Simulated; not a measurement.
# IrSi15C16, r2SCAN: a self-consistent calculation at fixed positions

Program: an electronic-structure code (development build), plane waves with its own PAW datasets. The cell is a slab in vacuum. It was generated, and needn't be a real material.

## Input

Lengths are in Å, energies in eV and positions fractional. Keys for the starting density, mixing and convergence are left out.

```yaml
crystal:
  lattice:
    - [12.37158148, 0.0, 0.0]
    - [-6.18579074, 10.71410385, 0.0]
    - [0.0, 0.0, 12.0]
  atoms:
    - { symbol: Ir, position: [0.0, 0.0, 0.5], spin: 4.0 }
    - { symbol: Si, position: [0.0, 0.25, 0.5] }
    - { symbol: Si, position: [0.0, 0.5, 0.5] }
    - { symbol: Si, position: [0.0, 0.75, 0.5] }
    - { symbol: Si, position: [0.25, 0.0, 0.5] }
    - { symbol: Si, position: [0.25, 0.25, 0.5] }
    - { symbol: Si, position: [0.25, 0.5, 0.5] }
    - { symbol: Si, position: [0.25, 0.75, 0.5] }
    - { symbol: Si, position: [0.5, 0.0, 0.5] }
    - { symbol: Si, position: [0.5, 0.25, 0.5] }
    - { symbol: Si, position: [0.5, 0.5, 0.5] }
    - { symbol: Si, position: [0.5, 0.75, 0.5] }
    - { symbol: Si, position: [0.75, 0.0, 0.5] }
    - { symbol: Si, position: [0.75, 0.25, 0.5] }
    - { symbol: Si, position: [0.75, 0.5, 0.5] }
    - { symbol: Si, position: [0.75, 0.75, 0.5] }
    - { symbol: C, position: [0.083333333, 0.166666667, 0.5] }
    - { symbol: C, position: [0.083333333, 0.416666667, 0.5] }
    - { symbol: C, position: [0.083333333, 0.666666667, 0.5] }
    - { symbol: C, position: [0.083333333, 0.916666667, 0.5] }
    - { symbol: C, position: [0.333333333, 0.166666667, 0.5] }
    - { symbol: C, position: [0.333333333, 0.416666667, 0.5] }
    - { symbol: C, position: [0.333333333, 0.666666667, 0.5] }
    - { symbol: C, position: [0.333333333, 0.916666667, 0.5] }
    - { symbol: C, position: [0.583333333, 0.166666667, 0.5] }
    - { symbol: C, position: [0.583333333, 0.416666667, 0.5] }
    - { symbol: C, position: [0.583333333, 0.666666667, 0.5] }
    - { symbol: C, position: [0.583333333, 0.916666667, 0.5] }
    - { symbol: C, position: [0.833333333, 0.166666667, 0.5] }
    - { symbol: C, position: [0.833333333, 0.416666667, 0.5] }
    - { symbol: C, position: [0.833333333, 0.666666667, 0.5] }
    - { symbol: C, position: [0.833333333, 0.916666667, 0.5] }
kpoints:
  mp_grid: { grid: [2, 2, 1], shift: [0.0, 0.0, 0.0] }
magnetization:
  spin_polarized: true
scf:
  occupations: { method: fermi_dirac, width: 0.0511 }
hamiltonian:
  pseudopotentials: { kind: paw }
  xc: r2scan
basis:
  ecutwfc: 500
total_charge: 1
```

## Result

- Free energy: -25546.2543 eV per cell, -798.3204 eV per atom (its zero depends on the PAW datasets)
- Energy extrapolated to zero smearing: -25546.2532 eV per cell
- Valence electrons: 140
- k-points at the start of the run: 2
- Spin: collinear
- Total spin moment of the cell: about 2.0 μB

Electrons near each atom are the smooth valence density's integral over a sphere (radii in Å: Ir 1.40, Si 1.40, C 1.06). The spheres may overlap, only waves up to 11 Å⁻¹ are summed, and the values aren't ionic charges. The spin moments are the program's own, from other spheres that don't overlap.

| Atom | Electrons | Spin moment, μB |
|---|---|---|
| Ir 1 | 16.95 | 0.40 |
| Si 2 | 4.38 | 0.01 |
| Si 3 | 4.39 | 0.00 |
| Si 4 | 4.38 | 0.01 |
| Si 5 | 4.38 | 0.01 |
| Si 6 | 4.38 | 0.01 |
| Si 7 | 4.39 | 0.01 |
| Si 8 | 4.39 | 0.01 |
| Si 9 | 4.39 | 0.00 |
| Si 10 | 4.39 | 0.00 |
| Si 11 | 4.39 | 0.00 |
| Si 12 | 4.39 | 0.01 |
| Si 13 | 4.38 | 0.01 |
| Si 14 | 4.39 | 0.00 |
| Si 15 | 4.39 | 0.00 |
| Si 16 | 4.38 | 0.01 |
| C 17 | 4.40 | 0.08 |
| C 18 | 4.21 | 0.01 |
| C 19 | 4.21 | 0.01 |
| C 20 | 4.40 | 0.08 |
| C 21 | 4.22 | 0.00 |
| C 22 | 4.21 | 0.01 |
| C 23 | 4.22 | 0.01 |
| C 24 | 4.21 | 0.01 |
| C 25 | 4.22 | 0.01 |
| C 26 | 4.22 | 0.01 |
| C 27 | 4.21 | 0.01 |
| C 28 | 4.21 | 0.01 |
| C 29 | 4.22 | 0.00 |
| C 30 | 4.22 | 0.01 |
| C 31 | 4.22 | 0.00 |
| C 32 | 4.40 | 0.08 |

Long-wave Fourier components of the smooth valence density, as its integral over the cell times exp(-iG·r), in electrons:

| h k l | d, Å | Re | Im |
|---|---|---|---|
| 0 0 1 | 12.000 | -133 | 0.00 |
| 0 1 0 | 10.714 | 12.5 | -0.03 |
| 1 0 0 | 10.714 | 12.5 | 0.03 |
| 1 -1 0 | 10.714 | 12.5 | -0.03 |
| 0 1 1 | 7.992 | -12.2 | 0.03 |
| 0 1 -1 | 7.992 | -12.2 | 0.03 |
| 1 0 1 | 7.992 | -12.2 | -0.03 |
| 1 0 -1 | 7.992 | -12.2 | -0.03 |
| 1 -1 1 | 7.992 | -12.2 | 0.03 |
| 1 -1 -1 | 7.992 | -12.2 | 0.03 |
| 1 1 0 | 6.186 | 11.9 | 0.00 |
| 1 -2 0 | 6.186 | 11.9 | 0.00 |
| 2 -1 0 | 6.186 | 11.9 | 0.00 |
| 0 0 2 | 6.000 | 114 | 0.00 |

This state isn't known to be the ground state.
